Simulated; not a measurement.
# Sc2, a composed functional: a self-consistent calculation at fixed positions

Program: an electronic-structure code (development build), plane waves with its own PAW datasets. The system is an isolated atom, molecule or cluster in a periodic box.

## Input

Lengths are in Å, energies in eV and positions fractional. Keys for the starting density, mixing and convergence are left out.

```yaml
crystal:
  lattice:
    - [10.61132, 0.0, 0.0]
    - [0.0, 13.588338, 0.0]
    - [0.0, 0.0, 10.095056]
  atoms:
    - { symbol: Sc, position: [0.499499965, 0.607852133, 0.498377996], spin: 1.0 }
    - { symbol: Sc, position: [0.500500035, 0.392147867, 0.501622004], spin: 1.0 }
kpoints:
  mp_grid: { grid: [1, 1, 1], shift: [0.0, 0.0, 0.0] }
magnetization:
  spin_polarized: true
scf:
  occupations: { method: fermi_dirac, width: 0.0732 }
hamiltonian:
  pseudopotentials: { kind: paw }
  xc: { exchange: { slater: 0.26, rpw86: 0.74 }, correlation: lda }
basis:
  ecutwfc: 420
```

## Result

- Free energy: -4303.9382 eV per cell, -2151.9691 eV per atom (its zero depends on the PAW datasets)
- Energy extrapolated to zero smearing: -4303.8746 eV per cell
- Valence electrons: 22
- k-points at the start of the run: 1
- Spin: collinear
- Total spin moment of the cell: about 3.9 μB

Electrons near each atom are the smooth valence density's integral over a sphere (radii in Å: Sc 1.40). The spheres may overlap, only waves up to 11 Å⁻¹ are summed, and the values aren't ionic charges. The spin moments are the program's own, from other spheres that don't overlap.

| Atom | Electrons | Spin moment, μB |
|---|---|---|
| Sc 1 | 9.39 | 1.10 |
| Sc 2 | 9.39 | 1.10 |

Long-wave Fourier components of the smooth valence density, as its integral over the cell times exp(-iG·r), in electrons:

| h k l | d, Å | Re | Im |
|---|---|---|---|
| 0 1 0 | 13.588 | -16.5 | 0.00 |
| 1 0 0 | 10.611 | -20.6 | 0.00 |
| 0 0 1 | 10.095 | -20.5 | 0.00 |
| 1 1 0 | 8.363 | 15.6 | 0.00 |
| 1 -1 0 | 8.363 | 15.5 | 0.00 |
| 0 1 1 | 8.104 | 15.6 | 0.00 |
| 0 1 -1 | 8.104 | 15.4 | 0.00 |
| 1 0 1 | 7.314 | 19.4 | 0.00 |
| 1 0 -1 | 7.314 | 19.4 | 0.00 |
| 0 2 0 | 6.794 | 4.35 | 0.00 |
| 1 1 1 | 6.440 | -14.8 | 0.00 |
| 1 1 -1 | 6.440 | -14.6 | 0.00 |
| 1 -1 1 | 6.440 | -14.5 | 0.00 |
| 1 -1 -1 | 6.440 | -14.8 | 0.00 |

This state isn't known to be the ground state.
